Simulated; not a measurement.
# MgNa2As2, a composed functional: a self-consistent calculation at fixed positions

Program: an electronic-structure code (development build), plane waves with its own PAW datasets. The cell is a crystal's, with a point defect. It was generated, and needn't be a real material.

## Input

Lengths are in Å, energies in eV and positions fractional. Keys for the starting density, mixing and convergence are left out.

```yaml
crystal:
  lattice:
    - [4.429856, 0.107744, -0.004278]
    - [0.107744, 4.464221, -0.027562]
    - [-0.006906, -0.04449, 7.017832]
  atoms:
    - { symbol: Mg, position: [0.967976, 0.000626, 0.990245] }
    - { symbol: Na, position: [0.49378, 0.984479, 0.645345] }
    - { symbol: Na, position: [0.962026, 0.506432, 0.348894] }
    - { symbol: As, position: [0.50089, 0.980751, 0.223526] }
    - { symbol: As, position: [0.013426, 0.512018, 0.750888] }
kpoints:
  mp_grid: { grid: [4, 4, 3], shift: [0.5, 0.0, 0.5] }
magnetization:
  spin_polarized: false
scf:
  occupations: { method: fermi_dirac, width: 0.1041 }
  lower_state_search: "off"
hamiltonian:
  pseudopotentials: { kind: paw }
  xc: { exchange: r2scan, correlation: pbe }
basis:
  ecutwfc: 500
```

## Result

- Free energy: -14633.0132 eV per cell, -2926.6026 eV per atom (its zero depends on the PAW datasets)
- Energy extrapolated to zero smearing: -14632.9394 eV per cell
- Valence electrons: 58
- k-points at the start of the run: 24
- Spin: not polarised

Electrons near each atom are the smooth valence density's integral over a sphere (radii in Å: Mg 1.40, Na 1.40, As 1.40). The spheres may overlap, only waves up to 11 Å⁻¹ are summed, and the values aren't ionic charges.

| Atom | Electrons |
|---|---|
| Mg 1 | 8.83 |
| Na 2 | 8.22 |
| Na 3 | 8.23 |
| As 4 | 13.90 |
| As 5 | 13.89 |

Long-wave Fourier components of the smooth valence density, as its integral over the cell times exp(-iG·r), in electrons:

| h k l | d, Å | Re | Im |
|---|---|---|---|
| 0 0 1 | 7.017 | 1.59 | 0.55 |
| 0 1 0 | 4.460 | 8.11 | 3.47 |
| 1 0 0 | 4.426 | 7.75 | 2.14 |
| 0 1 -1 | 3.785 | 9.14 | 10.4 |
| 1 0 -1 | 3.746 | 3.42 | -11.2 |
| 0 1 1 | 3.743 | 9.49 | -11.1 |
| 1 0 1 | 3.741 | 8.53 | 12.6 |
| 0 0 2 | 3.509 | -18.0 | -2.71 |
| 1 1 0 | 3.220 | -27.2 | -0.37 |
| 1 -1 0 | 3.068 | -26.4 | 1.37 |
| 1 1 -1 | 2.938 | 16.0 | 2.10 |
| 1 1 1 | 2.916 | 9.82 | 2.94 |
| 1 -1 1 | 2.819 | 12.0 | 2.52 |
| 1 -1 -1 | 2.804 | 13.4 | 2.24 |

This state isn't known to be the ground state.
